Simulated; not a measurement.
# S2Hf4, PBE: a self-consistent calculation at fixed positions

Program: an electronic-structure code (development build), plane waves with its own PAW datasets. The cell is a known structure type with other elements put in, then strained and with its atoms displaced. It was generated, and needn't be a real material.

## Input

Lengths are in Å, energies in eV and positions fractional. Keys for the starting density, mixing and convergence are left out.

```yaml
crystal:
  lattice:
    - [-3.448764, 3.438197, 2.788016]
    - [3.412609, -3.465212, 2.77687]
    - [3.415474, 3.431922, -2.820962]
  atoms:
    - { symbol: S, position: [0.267973, 0.252926, 0.967737] }
    - { symbol: S, position: [0.766417, 0.763061, 0.998136] }
    - { symbol: Hf, position: [0.660314, 0.126973, 0.819084] }
    - { symbol: Hf, position: [0.158247, 0.318955, 0.482211] }
    - { symbol: Hf, position: [0.300384, 0.820588, 0.108998] }
    - { symbol: Hf, position: [0.879031, 0.661323, 0.527033] }
kpoints:
  mp_grid: { grid: [4, 4, 4], shift: [0.5, 0.0, 0.0] }
magnetization:
  spin_polarized: false
scf:
  occupations: { method: fermi_dirac, width: 0.13 }
  lower_state_search: "off"
hamiltonian:
  pseudopotentials: { kind: paw }
  xc: pbe
basis:
  ecutwfc: 420
```

## Result

- Free energy: -64692.4204 eV per cell, -10782.0701 eV per atom (its zero depends on the PAW datasets)
- Energy extrapolated to zero smearing: -64692.2944 eV per cell
- Valence electrons: 116
- k-points at the start of the run: 32
- Spin: not polarised

Electrons near each atom are the smooth valence density's integral over a sphere (radii in Å: S 1.32, Hf 1.40). The spheres may overlap, only waves up to 11 Å⁻¹ are summed, and the values aren't ionic charges.

| Atom | Electrons |
|---|---|
| S 1 | 5.39 |
| S 2 | 5.41 |
| Hf 3 | 23.78 |
| Hf 4 | 23.77 |
| Hf 5 | 23.82 |
| Hf 6 | 23.80 |

Long-wave Fourier components of the smooth valence density, as its integral over the cell times exp(-iG·r), in electrons:

| h k l | d, Å | Re | Im |
|---|---|---|---|
| 1 -1 0 | 4.867 | -18.5 | -1.64 |
| 0 0 1 | 4.819 | -8.61 | 8.19 |
| 0 1 -1 | 4.345 | 11.9 | 3.12 |
| 1 0 -1 | 4.341 | -3.83 | 0.14 |
| 1 0 0 | 4.303 | 8.89 | -5.34 |
| 0 1 0 | 4.286 | 4.02 | 2.70 |
| 1 -1 1 | 3.435 | -29.6 | -2.94 |
| 1 -1 -1 | 3.414 | -29.3 | 6.42 |
| 1 1 -1 | 2.782 | 60.9 | 2.39 |
| 1 -2 1 | 2.698 | 33.9 | -8.20 |
| 2 -1 -1 | 2.696 | -49.9 | 11.2 |
| 0 1 -2 | 2.695 | -51.7 | 5.91 |
| 2 -1 0 | 2.692 | 37.4 | -8.13 |
| 1 0 -2 | 2.689 | 41.6 | -10.6 |

This state isn't known to be the ground state.
